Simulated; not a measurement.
# S, r2SCAN: a self-consistent calculation at fixed positions

Program: an electronic-structure code (development build), plane waves with its own PAW datasets. The system is an isolated atom, molecule or cluster in a periodic box.

## Input

Lengths are in Å, energies in eV and positions fractional. Keys for the starting density, mixing and convergence are left out.

```yaml
crystal:
  lattice:
    - [9.939414, 0.0, 0.0]
    - [0.0, 9.939414, 0.0]
    - [0.0, 0.0, 9.939414]
  atoms:
    - { symbol: S, position: [0.5, 0.5, 0.5], spin: 2.0 }
kpoints:
  mp_grid: { grid: [1, 1, 1], shift: [0.0, 0.0, 0.0] }
magnetization:
  spin_polarized: true
scf:
  occupations: { method: fermi_dirac }
hamiltonian:
  pseudopotentials: { kind: paw }
  xc: r2scan
basis:
  ecutwfc: 500
```

## Result

- Free energy: -902.8620 eV per cell, -902.8620 eV per atom (its zero depends on the PAW datasets)
- Energy extrapolated to zero smearing: -902.8604 eV per cell
- Valence electrons: 6
- k-points at the start of the run: 1 (the crystal's symmetry wasn't imposed)
- Spin: collinear
- Total spin moment of the cell: about 2.0 μB

Electrons near each atom are the smooth valence density's integral over a sphere (radii in Å: S 1.32). The spheres may overlap, only waves up to 11 Å⁻¹ are summed, and the values aren't ionic charges. The spin moments are the program's own, from other spheres that don't overlap.

| Atom | Electrons | Spin moment, μB |
|---|---|---|
| S 1 | 4.71 | 2.00 |

Long-wave Fourier components of the smooth valence density, as its integral over the cell times exp(-iG·r), in electrons:

| h k l | d, Å | Re | Im |
|---|---|---|---|
| 0 0 1 | 9.939 | -5.56 | 0.00 |
| 0 1 0 | 9.939 | -5.50 | 0.00 |
| 1 0 0 | 9.939 | -5.50 | 0.00 |
| 0 1 1 | 7.028 | 5.10 | 0.00 |
| 0 1 -1 | 7.028 | 5.10 | 0.00 |
| 1 0 1 | 7.028 | 5.10 | 0.00 |
| 1 0 -1 | 7.028 | 5.10 | 0.00 |
| 1 1 0 | 7.028 | 4.96 | 0.00 |
| 1 -1 0 | 7.028 | 5.15 | 0.00 |
| 1 1 1 | 5.739 | -4.60 | 0.00 |
| 1 1 -1 | 5.739 | -4.60 | 0.00 |
| 1 -1 1 | 5.739 | -4.78 | 0.00 |
| 1 -1 -1 | 5.739 | -4.78 | 0.00 |
| 0 0 2 | 4.970 | 4.43 | 0.00 |

This state isn't known to be the ground state.
